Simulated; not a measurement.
# Eu2TeSi6, r2SCAN: a self-consistent calculation at fixed positions

Program: an electronic-structure code (development build), plane waves with its own PAW datasets. The cell is a known structure type with other elements put in, at an estimated volume. It was generated, and needn't be a real material.

## Input

Lengths are in Å, energies in eV and positions fractional. Keys for the starting density, mixing and convergence are left out.

```yaml
crystal:
  lattice:
    - [0.0, 4.61661525, 4.61661525]
    - [4.61661525, 0.0, 4.61661525]
    - [4.61661525, 4.61661525, 0.0]
  atoms:
    - { symbol: Eu, position: [0.25, 0.25, 0.25], spin: 7.0 }
    - { symbol: Eu, position: [0.75, 0.75, 0.75], spin: -7.0 }
    - { symbol: Te, position: [0.0, 0.0, 0.0] }
    - { symbol: Si, position: [0.7532, 0.2468, 0.2468] }
    - { symbol: Si, position: [0.2468, 0.7532, 0.2468] }
    - { symbol: Si, position: [0.2468, 0.7532, 0.7532] }
    - { symbol: Si, position: [0.7532, 0.2468, 0.7532] }
    - { symbol: Si, position: [0.2468, 0.2468, 0.7532] }
    - { symbol: Si, position: [0.7532, 0.7532, 0.2468] }
kpoints:
  mp_grid: { grid: [4, 4, 4], shift: [0.0, 0.0, 0.0] }
magnetization:
  spin_polarized: true
scf:
  occupations: { method: fermi_dirac }
hamiltonian:
  pseudopotentials: { kind: paw }
  xc: r2scan
basis:
  ecutwfc: 500
```

## Result

- Free energy: -28380.4955 eV per cell, -3153.3884 eV per atom (its zero depends on the PAW datasets)
- Energy extrapolated to zero smearing: -28380.3970 eV per cell
- Valence electrons: 74
- k-points at the start of the run: 8
- Spin: collinear
- Total spin moment of the cell: about 0.0 μB

Electrons near each atom are the smooth valence density's integral over a sphere (radii in Å: Eu 1.40, Te 1.40, Si 1.40). The spheres may overlap, only waves up to 11 Å⁻¹ are summed, and the values aren't ionic charges. The spin moments are the program's own, from other spheres that don't overlap.

| Atom | Electrons | Spin moment, μB |
|---|---|---|
| Eu 1 | 14.78 | 6.74 |
| Eu 2 | 14.78 | -6.74 |
| Te 3 | 15.22 | 0.00 |
| Si 4 | 3.29 | 0.00 |
| Si 5 | 3.29 | 0.00 |
| Si 6 | 3.29 | 0.00 |
| Si 7 | 3.29 | 0.00 |
| Si 8 | 3.29 | 0.00 |
| Si 9 | 3.29 | 0.00 |

Long-wave Fourier components of the smooth valence density, as its integral over the cell times exp(-iG·r), in electrons:

| h k l | d, Å | Re | Im |
|---|---|---|---|
| 0 0 1 | 5.331 | 13.4 | 0.00 |
| 0 1 0 | 5.331 | 13.4 | 0.00 |
| 1 0 0 | 5.331 | 13.4 | 0.00 |
| 1 1 1 | 5.331 | 13.4 | 0.00 |
| 0 1 1 | 4.617 | -8.82 | 0.00 |
| 1 0 1 | 4.617 | -8.82 | 0.00 |
| 1 1 0 | 4.617 | -8.82 | 0.00 |
| 1 2 1 | 3.264 | 28.1 | 0.00 |
| 2 1 1 | 3.264 | 28.1 | 0.00 |
| 0 1 -1 | 3.264 | 28.1 | 0.00 |
| 1 0 -1 | 3.264 | 28.1 | 0.00 |
| 1 1 2 | 3.264 | 28.1 | 0.00 |
| 1 -1 0 | 3.264 | 28.1 | 0.00 |
| 0 1 2 | 2.784 | 8.78 | 0.00 |

This state isn't known to be the ground state.
